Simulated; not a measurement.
# Ge2Co2Sn2, LDA: a self-consistent calculation at fixed positions

Program: an electronic-structure code (development build), plane waves with its own PAW datasets. The cell is a known structure type with other elements put in, at an estimated volume. It was generated, and needn't be a real material.

## Input

Lengths are in Å, energies in eV and positions fractional. Keys for the starting density, mixing and convergence are left out.

```yaml
crystal:
  lattice:
    - [4.49494829, 0.0, 0.0]
    - [-2.24747414, 3.89274418, 0.0]
    - [0.0, 0.0, 5.65163941]
  atoms:
    - { symbol: Ge, position: [0.3333, 0.6667, 0.75] }
    - { symbol: Ge, position: [0.6666, 0.3333, 0.25] }
    - { symbol: Co, position: [0.3333, 0.6667, 0.25], spin: 3, spin_axis: [0.0, 0.0, 1.0] }
    - { symbol: Co, position: [0.6666, 0.3333, 0.75], spin: -3, spin_axis: [0.0, 0.0, 1.0] }
    - { symbol: Sn, position: [0.0, 0.0, 0.0] }
    - { symbol: Sn, position: [0.0, 0.0, 0.5] }
kpoints:
  mp_grid: { grid: [5, 5, 3], shift: [0.0, 0.0, 0.5] }
magnetization:
  noncollinear: true
  spin_orbit: false
scf:
  occupations: { method: fermi_dirac }
hamiltonian:
  pseudopotentials: { kind: paw }
  xc: lda
basis:
  ecutwfc: 420
```

## Result

- Free energy: -30313.6732 eV per cell, -5052.2789 eV per atom (its zero depends on the PAW datasets)
- Energy extrapolated to zero smearing: -30313.5708 eV per cell
- Valence electrons: 90
- k-points at the start of the run: 18
- Spin: spinor wavefunctions, with every site's spin moment under 0.01 μB

Electrons near each atom are the smooth valence density's integral over a sphere (radii in Å: Ge 1.40, Co 1.39, Sn 1.40). The spheres may overlap, only waves up to 11 Å⁻¹ are summed, and the values aren't ionic charges.

| Atom | Electrons |
|---|---|
| Ge 1 | 12.96 |
| Ge 2 | 12.96 |
| Co 3 | 16.57 |
| Co 4 | 16.57 |
| Sn 5 | 12.33 |
| Sn 6 | 12.33 |

Long-wave Fourier components of the smooth valence density, as its integral over the cell times exp(-iG·r), in electrons:

| h k l | d, Å | Re | Im |
|---|---|---|---|
| 0 1 0 | 3.893 | -5.41 | 0.00 |
| 1 -1 0 | 3.893 | -5.42 | -0.01 |
| 1 0 0 | 3.893 | -5.42 | -0.01 |
| 0 1 1 | 3.206 | 5.27 | 0.00 |
| 0 1 -1 | 3.206 | -5.27 | 0.00 |
| 1 -1 1 | 3.206 | 5.27 | 0.00 |
| 1 -1 -1 | 3.206 | -5.27 | 0.00 |
| 1 0 1 | 3.206 | -5.27 | 0.00 |
| 1 0 -1 | 3.206 | 5.27 | 0.00 |
| 0 0 2 | 2.826 | -27.7 | 0.00 |
| 0 1 2 | 2.287 | 31.1 | 0.00 |
| 0 1 -2 | 2.287 | 31.1 | 0.00 |
| 1 0 2 | 2.287 | 31.1 | 0.01 |
| 1 0 -2 | 2.287 | 31.1 | 0.01 |

This state isn't known to be the ground state.
